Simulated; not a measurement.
# DyH3, a composed functional: a self-consistent calculation at fixed positions

Program: an electronic-structure code (development build), plane waves with its own PAW datasets. The cell is a known structure type with other elements put in, at an estimated volume. It was generated, and needn't be a real material.

## Input

Lengths are in Å, energies in eV and positions fractional. Keys for the starting density, mixing and convergence are left out.

```yaml
crystal:
  lattice:
    - [4.197905, 0.0, 0.0]
    - [0.0, 4.197905, 0.0]
    - [0.0, 0.0, 4.197905]
  atoms:
    - { symbol: Dy, position: [0.0, 0.0, 0.0] }
    - { symbol: H, position: [0.5, 0.0, 0.0] }
    - { symbol: H, position: [0.0, 0.5, 0.0] }
    - { symbol: H, position: [0.0, 0.0, 0.5] }
kpoints:
  mp_grid: { grid: [4, 4, 4], shift: [0.0, 0.0, 0.0] }
magnetization:
  spin_polarized: false
scf:
  occupations: { method: fermi_dirac }
  lower_state_search: "off"
hamiltonian:
  pseudopotentials: { kind: paw }
  xc: { exchange: b88, correlation: pbe }
basis:
  ecutwfc: 420
```

## Result

- Free energy: -10680.4903 eV per cell, -2670.1226 eV per atom (its zero depends on the PAW datasets)
- Energy extrapolated to zero smearing: -10680.1208 eV per cell
- Valence electrons: 23
- k-points at the start of the run: 10
- Spin: not polarised

Electrons near each atom are the smooth valence density's integral over a sphere (radii in Å: Dy 1.40, H 0.66). The spheres may overlap, only waves up to 11 Å⁻¹ are summed, and the values aren't ionic charges.

| Atom | Electrons |
|---|---|
| Dy 1 | 17.85 |
| H 2 | 0.69 |
| H 3 | 0.69 |
| H 4 | 0.69 |

Long-wave Fourier components of the smooth valence density, as the integral over the cell of the density times exp(-iG·r), in electrons:

| h k l | d, Å | Re | Im |
|---|---|---|---|
| 0 0 1 | 4.198 | 16.2 | 0.00 |
| 0 1 0 | 4.198 | 16.2 | 0.00 |
| 1 0 0 | 4.198 | 16.2 | 0.00 |
| 0 1 1 | 2.968 | 11.7 | 0.00 |
| 0 1 -1 | 2.968 | 11.7 | 0.00 |
| 1 0 1 | 2.968 | 11.7 | 0.00 |
| 1 0 -1 | 2.968 | 11.7 | 0.00 |
| 1 1 0 | 2.968 | 11.7 | 0.00 |
| 1 -1 0 | 2.968 | 11.7 | 0.00 |
| 1 1 1 | 2.424 | 8.67 | 0.00 |
| 1 1 -1 | 2.424 | 8.67 | 0.00 |
| 1 -1 1 | 2.424 | 8.67 | 0.00 |
| 1 -1 -1 | 2.424 | 8.67 | 0.00 |
| 0 0 2 | 2.099 | 11.0 | 0.00 |

This state isn't known to be the ground state. Spin polarisation was switched off, and a magnetic state may lie much lower.
